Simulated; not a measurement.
# O3PbTi, BLYP with spin-orbit coupling: a self-consistent calculation at fixed positions

Program: an electronic-structure code (development build), plane waves with its own PAW datasets. The cell is strained, with displaced atoms. It was generated, and needn't be a real material.

## Input

Lengths are in Å, energies in eV and positions fractional. Keys for the starting density, mixing and convergence are left out.

```yaml
crystal:
  lattice:
    - [4.00930954, -0.00049914, -0.00849915]
    - [-0.00049914, 4.01564033, -0.00024316]
    - [-0.00900184, -0.00025754, 4.24177967]
  atoms:
    - { symbol: O, position: [0.50417568, 0.00622869, 0.6084206] }
    - { symbol: O, position: [0.02207541, 0.49503288, 0.59998307] }
    - { symbol: O, position: [0.50585546, 0.49739944, 0.09851933] }
    - { symbol: Pb, position: [0.015795, 0.04646329, 0.01795662] }
    - { symbol: Ti, position: [0.49892001, 0.52732058, 0.53781714], spin: 1, spin_axis: [-0.00212, -6.0e-05, 1.0] }
kpoints:
  mp_grid: { grid: [5, 5, 4], shift: [0.5, 0.5, 0.0] }
magnetization:
  noncollinear: true
  spin_orbit: true
scf:
  occupations: { method: fermi_dirac }
hamiltonian:
  pseudopotentials: { kind: paw_fr }
  xc: blyp
basis:
  ecutwfc: 420
```

## Result

- Free energy: -16192.0729 eV per cell, -3238.4146 eV per atom (its zero depends on the PAW datasets)
- Energy extrapolated to zero smearing: -16192.0729 eV per cell
- Valence electrons: 44
- k-points at the start of the run: 100
- Spin: spinor wavefunctions, with every site's spin moment under 0.01 μB

Electrons near each atom are the smooth valence density's integral over a sphere (radii in Å: O 0.95, Pb 1.40, Ti 1.40). The spheres may overlap, only waves up to 11 Å⁻¹ are summed, and the values aren't ionic charges.

| Atom | Electrons |
|---|---|
| O 1 | 5.66 |
| O 2 | 5.67 |
| O 3 | 5.64 |
| Pb 4 | 11.79 |
| Ti 5 | 11.57 |

Long-wave Fourier components of the smooth valence density, as the integral over the cell of the density times exp(-iG·r), in electrons:

| h k l | d, Å | Re | Im |
|---|---|---|---|
| 0 0 1 | 4.242 | -3.00 | 4.30 |
| 0 1 0 | 4.016 | -4.61 | -1.66 |
| 1 0 0 | 4.009 | -4.45 | -1.40 |
| 1 0 -1 | 2.920 | 9.92 | -0.02 |
| 0 1 -1 | 2.916 | 10.5 | -3.39 |
| 0 1 1 | 2.916 | 9.74 | -2.66 |
| 1 0 1 | 2.908 | 10.5 | -0.20 |
| 1 -1 0 | 2.838 | 9.32 | 3.03 |
| 1 1 0 | 2.837 | 8.91 | -3.11 |
| 1 -1 -1 | 2.362 | 9.36 | 5.37 |
| 1 1 -1 | 2.361 | 8.92 | 4.19 |
| 1 -1 1 | 2.355 | 8.14 | -6.55 |
| 1 1 1 | 2.355 | 7.98 | -7.67 |
| 0 0 2 | 2.121 | 11.9 | -12.9 |

This state isn't known to be the ground state.
